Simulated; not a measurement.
# O6Al4F8Pd2, a composed functional +U: a self-consistent calculation at fixed positions

Program: an electronic-structure code (development build), plane waves with its own PAW datasets. The cell is a stack of two films. It was generated, and needn't be a real material.

## Input

Lengths are in Å, energies in eV and positions fractional. Keys for the starting density, mixing and convergence are left out.

```yaml
crystal:
  lattice:
    - [5.318006, -0.015728, 0.003859]
    - [-1.903695, 4.77172, 0.001705]
    - [0.006663, 0.005923, 9.146484]
  atoms:
    - { symbol: O, position: [0.727868, 0.498703, 0.998268] }
    - { symbol: O, position: [0.617789, 0.931061, 0.161321] }
    - { symbol: O, position: [0.569755, 0.384431, 0.274883] }
    - { symbol: O, position: [0.003143, 0.928734, 0.362312] }
    - { symbol: O, position: [0.142375, 0.5212, 0.198562] }
    - { symbol: O, position: [0.226678, 0.109748, 0.095172] }
    - { symbol: Al, position: [0.84025, 0.216561, 0.314113] }
    - { symbol: Al, position: [0.28339, 0.957665, 0.238568] }
    - { symbol: Al, position: [0.953592, 0.302088, 0.059218] }
    - { symbol: Al, position: [0.467493, 0.507842, 0.12325] }
    - { symbol: F, position: [0.387233, 0.715288, 0.839428] }
    - { symbol: F, position: [0.630518, 0.318643, 0.518711] }
    - { symbol: F, position: [0.618306, 0.836443, 0.518936] }
    - { symbol: F, position: [0.179182, 0.453586, 0.564049] }
    - { symbol: F, position: [0.13272, 0.918999, 0.571831] }
    - { symbol: F, position: [0.867289, 0.086629, 0.787668] }
    - { symbol: F, position: [0.787135, 0.585632, 0.805772] }
    - { symbol: F, position: [0.393752, 0.25825, 0.830332] }
    - { symbol: Pd, position: [0.521869, 0.537138, 0.675623], spin: 1.0 }
    - { symbol: Pd, position: [0.893687, 0.163972, 0.54262], spin: 1.0 }
kpoints:
  mp_grid: { grid: [4, 4, 2], shift: [0.5, 0.5, 0.0] }
magnetization:
  spin_polarized: true
scf:
  occupations: { method: fermi_dirac }
hamiltonian:
  pseudopotentials: { kind: paw }
  xc: { exchange: { b88: 0.85, pbe: 0.15 }, correlation: lda }
  hubbard:
    projectors: all-electron-ortho-atomic
    sites: [{ species: Pd, l: d, u_eff: 3.87 }]
basis:
  ecutwfc: 420
```

## Result

- Free energy: -26284.3700 eV per cell, -1314.2185 eV per atom (its zero depends on the PAW datasets)
- Energy extrapolated to zero smearing: -26284.3128 eV per cell
- Valence electrons: 140
- k-points at the start of the run: 16
- Spin: collinear
- Total spin moment of the cell: about 2.1 μB

Electrons near each atom are the smooth valence density's integral over a sphere (radii in Å: O 0.95, Al 1.40, F 0.96, Pd 1.40). The spheres may overlap, only waves up to 11 Å⁻¹ are summed, and the values aren't ionic charges. The spin moments are the program's own, from other spheres that don't overlap.

| Atom | Electrons | Spin moment, μB |
|---|---|---|
| O 1 | 5.63 | 0.46 |
| O 2 | 5.73 | 0.03 |
| O 3 | 5.82 | 0.08 |
| O 4 | 5.64 | 0.43 |
| O 5 | 5.88 | 0.01 |
| O 6 | 5.87 | 0.03 |
| Al 7 | 2.92 | 0.00 |
| Al 8 | 3.83 | 0.00 |
| Al 9 | 2.81 | 0.00 |
| Al 10 | 3.87 | 0.00 |
| F 11 | 6.60 | 0.01 |
| F 12 | 6.79 | 0.00 |
| F 13 | 6.85 | 0.00 |
| F 14 | 6.94 | 0.00 |
| F 15 | 6.58 | 0.33 |
| F 16 | 6.62 | 0.14 |
| F 17 | 6.69 | 0.20 |
| F 18 | 6.62 | 0.04 |
| Pd 19 | 17.82 | 0.04 |
| Pd 20 | 18.87 | 0.03 |

Long-wave Fourier components of the smooth valence density, as its integral over the cell times exp(-iG·r), in electrons:

| h k l | d, Å | Re | Im |
|---|---|---|---|
| 0 0 1 | 9.146 | -24.9 | 20.7 |
| 1 0 0 | 4.934 | -8.70 | 14.1 |
| 0 1 0 | 4.766 | -8.88 | -12.5 |
| 0 0 2 | 4.573 | 1.04 | -20.7 |
| 1 0 1 | 4.346 | -15.4 | -18.7 |
| 1 0 -1 | 4.339 | -3.18 | 1.11 |
| 1 -1 0 | 4.329 | 20.6 | 10.0 |
| 0 1 1 | 4.229 | -8.75 | -5.44 |
| 0 1 -1 | 4.224 | -4.56 | 19.7 |
| 1 -1 1 | 3.914 | -9.95 | -2.29 |
| 1 -1 -1 | 3.912 | 2.70 | -29.0 |
| 1 0 2 | 3.357 | 9.95 | 7.11 |
| 1 0 -2 | 3.351 | 18.1 | 4.26 |
| 0 1 2 | 3.302 | 8.29 | -5.97 |

This state isn't known to be the ground state.
